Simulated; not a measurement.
# Ti4O6, r2SCAN +U: a self-consistent calculation at fixed positions

Program: an electronic-structure code (development build), plane waves with its own PAW datasets. The cell is strained, with displaced atoms. It was generated, and needn't be a real material.

## Input

Lengths are in Å, energies in eV and positions fractional. Keys for the starting density, mixing and convergence are left out.

```yaml
crystal:
  lattice:
    - [5.43021501, -0.03846794, -0.02046005]
    - [2.93880924, 4.48172871, 0.04881318]
    - [2.94360239, 1.62744343, 4.23180028]
  atoms:
    - { symbol: Ti, position: [0.07670076, 0.11948673, 0.08842117], spin: 1.0 }
    - { symbol: Ti, position: [0.40789852, 0.38755531, 0.40670912], spin: 1.0 }
    - { symbol: Ti, position: [0.9045585, 0.88156548, 0.90203918], spin: 1.0 }
    - { symbol: Ti, position: [0.59188503, 0.61076791, 0.60815581], spin: 1.0 }
    - { symbol: O, position: [0.70281038, 0.79153633, 0.25925513] }
    - { symbol: O, position: [0.25324891, 0.70379146, 0.79756095] }
    - { symbol: O, position: [0.8070393, 0.24884294, 0.68522518] }
    - { symbol: O, position: [0.30462419, 0.18887673, 0.76664613] }
    - { symbol: O, position: [0.74104321, 0.29561357, 0.1964406] }
    - { symbol: O, position: [0.20931727, 0.75154298, 0.29298768] }
kpoints:
  mp_grid: { grid: [4, 4, 4], shift: [0.0, 0.0, 0.5] }
magnetization:
  spin_polarized: true
scf:
  occupations: { method: fermi_dirac }
hamiltonian:
  pseudopotentials: { kind: paw }
  xc: r2scan
  hubbard:
    projectors: all-electron-ortho-atomic
    sites: [{ species: Ti, l: d, u_eff: 6.62 }]
basis:
  ecutwfc: 500
```

## Result

- Free energy: -13389.4937 eV per cell, -1338.9494 eV per atom (its zero depends on the PAW datasets)
- Energy extrapolated to zero smearing: -13389.4937 eV per cell
- Valence electrons: 84
- k-points at the start of the run: 32
- Spin: collinear
- Total spin moment of the cell: about 0.0 μB

Electrons near each atom are the smooth valence density's integral over a sphere (radii in Å: Ti 1.40, O 0.95). The spheres may overlap, only waves up to 11 Å⁻¹ are summed, and the values aren't ionic charges. The spin moments are the program's own, from other spheres that don't overlap.

| Atom | Electrons | Spin moment, μB |
|---|---|---|
| Ti 1 | 16.00 | 0.27 |
| Ti 2 | 15.45 | -0.30 |
| Ti 3 | 15.23 | -0.31 |
| Ti 4 | 15.77 | 0.29 |
| O 5 | 6.49 | -0.01 |
| O 6 | 6.56 | 0.01 |
| O 7 | 6.32 | 0.00 |
| O 8 | 6.56 | 0.00 |
| O 9 | 6.65 | 0.00 |
| O 10 | 6.32 | 0.00 |

Long-wave Fourier components of the smooth valence density, as its integral over the cell times exp(-iG·r), in electrons:

| h k l | d, Å | Re | Im |
|---|---|---|---|
| 1 1 1 | 4.509 | 0.76 | -0.70 |
| 1 0 0 | 4.291 | -0.20 | 0.78 |
| 0 0 1 | 4.221 | 0.52 | 0.90 |
| 0 1 0 | 4.175 | -0.10 | 0.10 |
| 0 1 1 | 3.753 | 17.2 | 0.15 |
| 1 0 1 | 3.703 | 21.9 | -0.51 |
| 1 1 0 | 3.699 | 19.0 | -0.45 |
| 2 1 1 | 2.712 | -28.4 | 0.32 |
| 1 1 2 | 2.696 | -28.6 | -2.44 |
| 1 2 1 | 2.671 | -30.8 | -0.91 |
| 1 0 -1 | 2.599 | 16.8 | -0.26 |
| 1 -1 0 | 2.580 | 16.6 | 0.43 |
| 0 1 -1 | 2.532 | 16.9 | -0.44 |
| 1 2 2 | 2.318 | -1.48 | -2.63 |

This state isn't known to be the ground state.
